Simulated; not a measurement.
# Cr2O4H2, PBEsol: a self-consistent calculation at fixed positions

Program: an electronic-structure code (development build), plane waves with its own PAW datasets. The cell matches entry 9015340 of the Crystallography Open Database, at 1.005 times its volume per atom.

## Input

Lengths are in Å, energies in eV and positions fractional. Keys for the starting density, mixing and convergence are left out.

```yaml
crystal:
  lattice:
    - [4.87049772, 0.0, 0.0]
    - [0.0, 4.30444498, 0.0]
    - [0.0, 0.0, 2.96168493]
  atoms:
    - { symbol: Cr, position: [0.0, 0.256, 0.0], spin: 1.7, spin_axis: [0.0, 0.0, 1.0] }
    - { symbol: Cr, position: [0.5, 0.744, 0.5], spin: 0.0 }
    - { symbol: O, position: [0.364, 0.469, 0.0], spin: 0.6, spin_axis: [0.0, 0.0, 1.0] }
    - { symbol: O, position: [0.864, 0.531, 0.5], spin: 0.6, spin_axis: [0.0, 0.0, 1.0] }
    - { symbol: O, position: [0.667, 0.003, 0.0], spin: 0.6, spin_axis: [0.0, 0.0, 1.0] }
    - { symbol: O, position: [0.167, 0.997, 0.5], spin: 0.6, spin_axis: [0.0, 0.0, 1.0] }
    - { symbol: H, position: [0.5275, 0.211, 0.0], spin: 0.6, spin_axis: [0.0, 0.0, 1.0] }
    - { symbol: H, position: [0.0275, 0.789, 0.5], spin: 0.6, spin_axis: [0.0, 0.0, 1.0] }
kpoints:
  mp_grid: { grid: [4, 4, 6], shift: [0.0, 0.0, 0.5] }
magnetization:
  noncollinear: true
  spin_orbit: false
scf:
  occupations: { method: fermi_dirac }
hamiltonian:
  pseudopotentials: { kind: paw }
  xc: pbesol
basis:
  ecutwfc: 420
```

## Result

- Free energy: -8975.8162 eV per cell, -1121.9770 eV per atom (its zero depends on the PAW datasets)
- Valence electrons: 54
- Spin: spinor wavefunctions
- Total spin moment of the cell: about (0.0, 0.0, 6.0) μB

Electrons near each atom are the smooth valence density's integral over a sphere (radii in Å: Cr 1.40, O 0.95, H 0.66). The spheres may overlap, only waves up to 11 Å⁻¹ are summed, and the values aren't ionic charges. The spin moments are the program's own, under a smooth weight round each atom that overlaps its neighbours', so an atom can show some of a neighbour's spin and they needn't add up to the total.

| Atom | Electrons | Spin moment (x, y, z), μB |
|---|---|---|
| Cr 1 | 14.02 | 0.00, 0.00, 2.63 |
| Cr 2 | 14.02 | 0.00, 0.00, 2.63 |
| O 3 | 5.73 | 0.00, 0.00, 0.35 |
| O 4 | 5.73 | 0.00, 0.00, 0.35 |
| O 5 | 5.84 | 0.00, 0.00, 0.38 |
| O 6 | 5.84 | 0.00, 0.00, 0.38 |
| H 7 | 0.83 | 0.00, 0.00, 0.12 |
| H 8 | 0.83 | 0.00, 0.00, 0.12 |

Long-wave Fourier components of the smooth valence density, as the integral over the cell of the density times exp(-iG·r), in electrons:

| h k l | d, Å | Re | Im |
|---|---|---|---|
| 0 1 0 | 4.304 | -0.36 | 0.00 |
| 1 1 0 | 3.225 | -1.02 | -17.0 |
| 1 -1 0 | 3.225 | 1.02 | 17.0 |
| 1 0 1 | 2.531 | 6.55 | 1.03 |
| 1 0 -1 | 2.531 | 6.55 | 1.03 |
| 0 1 1 | 2.440 | 0.00 | -18.4 |
| 0 1 -1 | 2.440 | 0.00 | -18.4 |
| 2 0 0 | 2.435 | 11.9 | 0.66 |
| 1 1 1 | 2.182 | 0.25 | 10.9 |
| 1 1 -1 | 2.182 | 0.25 | 10.9 |
| 1 -1 1 | 2.182 | 0.25 | 10.9 |
| 1 -1 -1 | 2.182 | 0.25 | 10.9 |
| 0 2 0 | 2.152 | -2.10 | 0.00 |
| 2 1 0 | 2.120 | -2.79 | -12.0 |

This state isn't known to be the ground state.
